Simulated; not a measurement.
# In2B2O6, PBE: a self-consistent calculation at fixed positions

Program: an electronic-structure code (development build), plane waves with its own PAW datasets. The cell is a known structure type with other elements put in, then strained and with its atoms displaced. It was generated, and needn't be a real material.

## Input

Lengths are in Å, energies in eV and positions fractional. Keys for the starting density, mixing and convergence are left out.

```yaml
crystal:
  lattice:
    - [4.906051, -0.009197, -0.015882]
    - [-2.46099, 4.214164, 0.016169]
    - [-2.471981, 1.417539, 4.990981]
  atoms:
    - { symbol: In, position: [0.007806, 0.004231, 0.99343] }
    - { symbol: In, position: [0.510003, 0.512739, 0.51263] }
    - { symbol: B, position: [0.247308, 0.741749, 0.733812] }
    - { symbol: B, position: [0.77431, 0.239494, 0.267014] }
    - { symbol: O, position: [0.946499, 0.749855, 0.766902] }
    - { symbol: O, position: [0.228708, 0.426382, 0.741538] }
    - { symbol: O, position: [0.547173, 0.038342, 0.760357] }
    - { symbol: O, position: [0.055266, 0.247463, 0.240669] }
    - { symbol: O, position: [0.763409, 0.554515, 0.275581] }
    - { symbol: O, position: [0.462695, 0.946041, 0.264085] }
kpoints:
  mp_grid: { grid: [5, 5, 4], shift: [0.0, 0.5, 0.5] }
magnetization:
  spin_polarized: false
scf:
  occupations: { method: fermi_dirac }
  lower_state_search: "off"
hamiltonian:
  pseudopotentials: { kind: paw }
  xc: pbe
basis:
  ecutwfc: 420
```

## Result

- Free energy: -14914.9769 eV per cell, -1491.4977 eV per atom (its zero depends on the PAW datasets)
- Energy extrapolated to zero smearing: -14914.9769 eV per cell
- Valence electrons: 68
- k-points at the start of the run: 50
- Spin: not polarised

Electrons near each atom are the smooth valence density's integral over a sphere (radii in Å: In 1.40, B 1.15, O 0.95). The spheres may overlap, only waves up to 11 Å⁻¹ are summed, and the values aren't ionic charges.

| Atom | Electrons |
|---|---|
| In 1 | 11.91 |
| In 2 | 11.85 |
| B 3 | 3.93 |
| B 4 | 4.06 |
| O 5 | 5.81 |
| O 6 | 5.87 |
| O 7 | 5.83 |
| O 8 | 5.85 |
| O 9 | 5.75 |
| O 10 | 5.85 |

Long-wave Fourier components of the smooth valence density, as the integral over the cell of the density times exp(-iG·r), in electrons:

| h k l | d, Å | Re | Im |
|---|---|---|---|
| 0 0 1 | 4.980 | -0.78 | 1.22 |
| 1 -1 -1 | 4.092 | 0.05 | -1.40 |
| 1 0 0 | 4.068 | 1.16 | 0.44 |
| 0 1 0 | 4.048 | 0.54 | 0.43 |
| 1 0 -1 | 3.688 | 11.3 | -1.05 |
| 1 -1 0 | 3.679 | 10.8 | 0.97 |
| 0 1 1 | 3.674 | 12.0 | -1.27 |
| 1 -1 -2 | 2.815 | 16.2 | 0.46 |
| 1 0 1 | 2.795 | 20.1 | -1.16 |
| 0 1 -1 | 2.788 | 19.6 | -0.65 |
| 0 0 2 | 2.490 | -12.1 | 1.91 |
| 2 -1 -1 | 2.453 | 4.19 | -0.86 |
| 1 0 -2 | 2.445 | 1.52 | -0.69 |
| 0 1 2 | 2.441 | -1.99 | 2.38 |

This state isn't known to be the ground state.
